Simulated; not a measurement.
# Fe2O2Cl2, PBE: a self-consistent calculation at fixed positions

Program: an electronic-structure code (development build), plane waves with its own PAW datasets. The cell matches entry 1010309 of the Crystallography Open Database, at 1.017 times its volume per atom.

## Input

Lengths are in Å, energies in eV and positions fractional. Keys for the starting density, mixing and convergence are left out.

```yaml
crystal:
  lattice:
    - [3.770901, 0.0, 0.0]
    - [0.0, 7.994311, 0.0]
    - [0.0, 0.0, 3.318393]
  atoms:
    - { symbol: Fe, position: [0.0, 0.097, 0.5] }
    - { symbol: Fe, position: [0.5, 0.903, 0.0] }
    - { symbol: O, position: [0.0, 0.917, 0.0] }
    - { symbol: O, position: [0.5, 0.083, 0.5] }
    - { symbol: Cl, position: [0.0, 0.305, 0.0] }
    - { symbol: Cl, position: [0.5, 0.695, 0.5] }
kpoints:
  mp_grid: { grid: [5, 3, 5], shift: [0.5, 0.0, 0.0] }
magnetization:
  spin_polarized: false
scf:
  occupations: { method: fermi_dirac }
  lower_state_search: "off"
hamiltonian:
  pseudopotentials: { kind: paw }
  xc: pbe
basis:
  ecutwfc: 420
```

## Result

- Free energy: -12254.1454 eV per cell, -2042.3576 eV per atom (its zero depends on the PAW datasets)
- Energy extrapolated to zero smearing: -12254.0073 eV per cell
- Valence electrons: 58
- k-points at the start of the run: 18
- Spin: not polarised

Electrons near each atom are the smooth valence density's integral over a sphere (radii in Å: Fe 1.40, O 0.95, Cl 1.28). The spheres may overlap, only waves up to 11 Å⁻¹ are summed, and the values aren't ionic charges.

| Atom | Electrons |
|---|---|
| Fe 1 | 16.05 |
| Fe 2 | 16.05 |
| O 3 | 5.62 |
| O 4 | 5.62 |
| Cl 5 | 6.17 |
| Cl 6 | 6.17 |

Long-wave Fourier components of the smooth valence density, as its integral over the cell times exp(-iG·r), in electrons:

| h k l | d, Å | Re | Im |
|---|---|---|---|
| 0 1 0 | 7.994 | 30.3 | 0.00 |
| 0 2 0 | 3.997 | 6.56 | 0.00 |
| 1 1 0 | 3.410 | 0.00 | -16.7 |
| 1 -1 0 | 3.410 | 0.00 | 16.7 |
| 0 1 1 | 3.065 | 0.00 | 10.7 |
| 0 1 -1 | 3.065 | 0.00 | 10.7 |
| 1 2 0 | 2.743 | 0.00 | -9.36 |
| 1 -2 0 | 2.743 | 0.00 | 9.36 |
| 0 3 0 | 2.665 | -0.45 | 0.00 |
| 0 2 1 | 2.553 | 0.00 | 29.3 |
| 0 2 -1 | 2.553 | 0.00 | 29.3 |
| 1 0 1 | 2.491 | -7.51 | 0.00 |
| 1 0 -1 | 2.491 | -7.51 | 0.00 |
| 1 1 1 | 2.378 | -11.1 | 0.00 |

This state isn't known to be the ground state.
